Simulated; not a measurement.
# Ba2B2O6Mg, PBE: a self-consistent calculation at fixed positions

Program: an electronic-structure code (development build), plane waves with its own PAW datasets. The cell is strained, with displaced atoms. It was generated, and needn't be a real material.

## Input

Lengths are in Å, energies in eV and positions fractional. Keys for the starting density, mixing and convergence are left out.

```yaml
crystal:
  lattice:
    - [2.681101, 4.571259, -0.023523]
    - [-2.6706, 4.565196, -0.000219]
    - [-0.027518, -3.059612, 5.353301]
  atoms:
    - { symbol: Ba, position: [0.237213, 0.216712, 0.686767] }
    - { symbol: Ba, position: [0.785906, 0.773065, 0.323474] }
    - { symbol: B, position: [0.425123, 0.403684, 0.242821] }
    - { symbol: B, position: [0.573451, 0.59509, 0.767949] }
    - { symbol: O, position: [0.259008, 0.698323, 0.228594] }
    - { symbol: O, position: [0.232995, 0.235197, 0.203771] }
    - { symbol: O, position: [0.699972, 0.268769, 0.221386] }
    - { symbol: O, position: [0.736048, 0.269992, 0.77209] }
    - { symbol: O, position: [0.286015, 0.740044, 0.772324] }
    - { symbol: O, position: [0.732058, 0.730173, 0.776309] }
    - { symbol: Mg, position: [0.003807, 0.99728, 0.004854] }
kpoints:
  mp_grid: { grid: [4, 4, 4], shift: [0.0, 0.0, 0.5] }
magnetization:
  spin_polarized: false
scf:
  occupations: { method: fermi_dirac }
  lower_state_search: "off"
hamiltonian:
  pseudopotentials: { kind: paw }
  xc: pbe
basis:
  ecutwfc: 420
```

## Result

- Free energy: -17553.7059 eV per cell, -1595.7914 eV per atom (its zero depends on the PAW datasets)
- Energy extrapolated to zero smearing: -17553.7059 eV per cell
- Valence electrons: 72
- k-points at the start of the run: 32
- Spin: not polarised

Electrons near each atom are the smooth valence density's integral over a sphere (radii in Å: Ba 1.40, B 1.15, O 0.95, Mg 1.40). The spheres may overlap, only waves up to 11 Å⁻¹ are summed, and the values aren't ionic charges.

| Atom | Electrons |
|---|---|
| Ba 1 | 7.45 |
| Ba 2 | 7.44 |
| B 3 | 5.11 |
| B 4 | 5.41 |
| O 5 | 5.88 |
| O 6 | 5.80 |
| O 7 | 5.95 |
| O 8 | 5.80 |
| O 9 | 5.93 |
| O 10 | 5.94 |
| Mg 11 | 9.92 |

Long-wave Fourier components of the smooth valence density, as the integral over the cell of the density times exp(-iG·r), in electrons:

| h k l | d, Å | Re | Im |
|---|---|---|---|
| 0 0 1 | 5.345 | 9.14 | 0.12 |
| 0 1 0 | 4.439 | 3.67 | -0.09 |
| 1 0 0 | 4.429 | 2.97 | -0.51 |
| 1 1 -1 | 4.399 | 3.26 | -0.44 |
| 1 0 -1 | 4.022 | 9.12 | 0.92 |
| 0 1 -1 | 3.990 | 9.28 | -1.29 |
| 1 1 0 | 3.960 | 9.94 | -0.59 |
| 0 1 1 | 3.033 | 1.97 | -0.70 |
| 1 1 -2 | 3.021 | 1.72 | 0.32 |
| 1 0 1 | 3.013 | 2.04 | -2.10 |
| 1 -1 0 | 2.676 | 6.42 | -0.70 |
| 0 0 2 | 2.673 | -22.4 | -1.29 |
| 2 1 -1 | 2.649 | 6.15 | -1.76 |
| 1 0 -2 | 2.648 | 18.2 | 0.34 |

This state isn't known to be the ground state.
